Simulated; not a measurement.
# N4O8Li2, r2SCAN: a self-consistent calculation at fixed positions

Program: an electronic-structure code (development build), plane waves with its own PAW datasets. The cell is a known structure type with other elements put in, then strained and with its atoms displaced. It was generated, and needn't be a real material.

## Input

Lengths are in Å, energies in eV and positions fractional. Keys for the starting density, mixing and convergence are left out.

```yaml
crystal:
  lattice:
    - [0.079098, 4.139867, 4.130009]
    - [4.130172, 0.087036, 4.122071]
    - [4.057682, 4.059438, 0.159526]
  atoms:
    - { symbol: "N", position: [0.50054, 0.483369, 0.510528] }
    - { symbol: "N", position: [0.997101, 0.513403, 0.491705] }
    - { symbol: "N", position: [0.496908, 0.495488, 0.991189] }
    - { symbol: "N", position: [0.493075, 0.997926, 0.513721] }
    - { symbol: O, position: [0.278225, 0.252127, 0.242624] }
    - { symbol: O, position: [0.302552, 0.727605, 0.743098] }
    - { symbol: O, position: [0.263721, 0.2801, 0.698572] }
    - { symbol: O, position: [0.706224, 0.28194, 0.774989] }
    - { symbol: O, position: [0.719658, 0.252904, 0.267623] }
    - { symbol: O, position: [0.724822, 0.737141, 0.731093] }
    - { symbol: O, position: [0.246172, 0.724064, 0.262149] }
    - { symbol: O, position: [0.733513, 0.730539, 0.288319] }
    - { symbol: Li, position: [0.128554, 0.145434, 0.108266] }
    - { symbol: Li, position: [0.87031, 0.863797, 0.891795] }
kpoints:
  mp_grid: { grid: [4, 4, 4], shift: [0.0, 0.0, 0.0] }
magnetization:
  spin_polarized: false
scf:
  occupations: { method: fermi_dirac }
  lower_state_search: "off"
hamiltonian:
  pseudopotentials: { kind: paw }
  xc: r2scan
basis:
  ecutwfc: 500
```

## Result

- Free energy: -6459.2374 eV per cell, -461.3741 eV per atom (its zero depends on the PAW datasets)
- Energy extrapolated to zero smearing: -6459.1111 eV per cell
- Valence electrons: 74
- k-points at the start of the run: 36
- Spin: not polarised

Electrons near each atom are the smooth valence density's integral over a sphere (radii in Å: N 1.02, O 0.95, Li 1.40). The spheres may overlap, only waves up to 11 Å⁻¹ are summed, and the values aren't ionic charges.

| Atom | Electrons |
|---|---|
| N 1 | 4.16 |
| N 2 | 4.14 |
| N 3 | 4.25 |
| N 4 | 4.17 |
| O 5 | 5.38 |
| O 6 | 5.40 |
| O 7 | 5.42 |
| O 8 | 5.40 |
| O 9 | 5.36 |
| O 10 | 5.39 |
| O 11 | 5.35 |
| O 12 | 5.39 |
| Li 13 | 3.88 |
| Li 14 | 3.61 |

Long-wave Fourier components of the smooth valence density, as its integral over the cell times exp(-iG·r), in electrons:

| h k l | d, Å | Re | Im |
|---|---|---|---|
| 1 1 1 | 4.804 | 9.71 | 0.46 |
| 1 0 0 | 4.681 | -11.5 | -0.15 |
| 0 1 0 | 4.669 | -9.81 | -0.25 |
| 0 0 1 | 4.558 | -7.93 | 0.27 |
| 1 0 1 | 4.053 | 0.25 | -2.50 |
| 0 1 1 | 4.052 | -0.05 | -2.68 |
| 1 1 0 | 4.042 | -0.32 | 1.80 |
| 2 1 1 | 2.923 | -4.93 | -1.94 |
| 1 2 1 | 2.917 | -4.41 | 1.52 |
| 1 1 2 | 2.866 | -4.45 | 4.10 |
| 1 -1 0 | 2.865 | 4.63 | -0.90 |
| 1 0 -1 | 2.810 | 4.12 | 2.62 |
| 0 1 -1 | 2.805 | 4.43 | -0.06 |
| 2 2 1 | 2.493 | -5.55 | -0.30 |

This state isn't known to be the ground state.
